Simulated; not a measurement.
# YbB2Ru3, PBE: a self-consistent calculation at fixed positions

Program: an electronic-structure code (development build), plane waves with its own PAW datasets. The cell is strained, with displaced atoms. It was generated, and needn't be a real material.

## Input

Lengths are in Å, energies in eV and positions fractional. Keys for the starting density, mixing and convergence are left out.

```yaml
crystal:
  lattice:
    - [2.724633, 4.696473, 0.032008]
    - [-2.811562, 4.746661, 0.01836]
    - [0.007515, 0.016012, 3.002962]
  atoms:
    - { symbol: Yb, position: [0.000953, 0.987092, 0.016673], spin: 1, spin_axis: [0.5018, 0.86496, 0.00589] }
    - { symbol: B, position: [0.32104, 0.325142, 0.991789] }
    - { symbol: B, position: [0.593195, 0.684085, 0.017995] }
    - { symbol: Ru, position: [0.496601, 0.508132, 0.508329], spin: 2, spin_axis: [0.5018, 0.86496, 0.00589] }
    - { symbol: Ru, position: [0.483555, 0.968587, 0.521488], spin: 2, spin_axis: [0.5018, 0.86496, 0.00589] }
    - { symbol: Ru, position: [0.034117, 0.480402, 0.454092], spin: 2, spin_axis: [0.5018, 0.86496, 0.00589] }
kpoints:
  mp_grid: { grid: [4, 4, 6], shift: [0.5, 0.5, 0.5] }
magnetization:
  noncollinear: true
  spin_orbit: false
scf:
  occupations: { method: cold, width: 0.1345 }
hamiltonian:
  pseudopotentials: { kind: paw }
  xc: pbe
basis:
  ecutwfc: 420
```

## Result

The moments were held by a constraint that the input above leaves out: spin_locking {"lock_directions": true}.

- Free energy: -31743.7873 eV per cell, -5290.6312 eV per atom (its zero depends on the PAW datasets)
- Energy extrapolated to zero smearing: -31743.8092 eV per cell
- Valence electrons: 78
- k-points at the start of the run: 48
- Spin: spinor wavefunctions
- Total spin moment of the cell: about (0.2, 0.3, 0.0) μB

Electrons near each atom are the smooth valence density's integral over a sphere (radii in Å: Yb 1.40, B 1.15, Ru 1.40). The spheres may overlap, only waves up to 11 Å⁻¹ are summed, and the values aren't ionic charges. The spin moments are the program's own, under a smooth weight round each atom that overlaps its neighbours', so an atom can show some of a neighbour's spin and they needn't add up to the total.

| Atom | Electrons | Spin moment (x, y, z), μB |
|---|---|---|
| Yb 1 | 22.17 | 0.11, 0.19, 0.00 |
| B 2 | 3.30 | 0.00, 0.00, 0.00 |
| B 3 | 3.52 | 0.00, 0.00, 0.00 |
| Ru 4 | 15.75 | 0.01, 0.02, 0.00 |
| Ru 5 | 15.66 | 0.02, 0.03, 0.00 |
| Ru 6 | 15.53 | 0.02, 0.03, 0.00 |

Long-wave Fourier components of the smooth valence density, as its integral over the cell times exp(-iG·r), in electrons:

| h k l | d, Å | Re | Im |
|---|---|---|---|
| 0 1 0 | 4.814 | 5.14 | 3.33 |
| 1 0 0 | 4.738 | 4.22 | -5.28 |
| 1 1 0 | 4.721 | 6.09 | -1.96 |
| 0 0 1 | 3.003 | -9.33 | -2.77 |
| 1 -1 0 | 2.768 | 9.23 | 3.93 |
| 1 2 0 | 2.758 | 9.82 | -0.32 |
| 2 1 0 | 2.715 | 8.11 | 8.43 |
| 0 1 1 | 2.549 | 21.4 | 1.63 |
| 1 0 1 | 2.547 | 21.5 | -3.01 |
| 0 1 -1 | 2.547 | 21.9 | -1.29 |
| 1 1 1 | 2.546 | 21.6 | 2.96 |
| 1 0 -1 | 2.525 | 22.0 | 7.43 |
| 1 1 -1 | 2.521 | 20.4 | 2.67 |
| 0 2 0 | 2.407 | 34.6 | 6.41 |
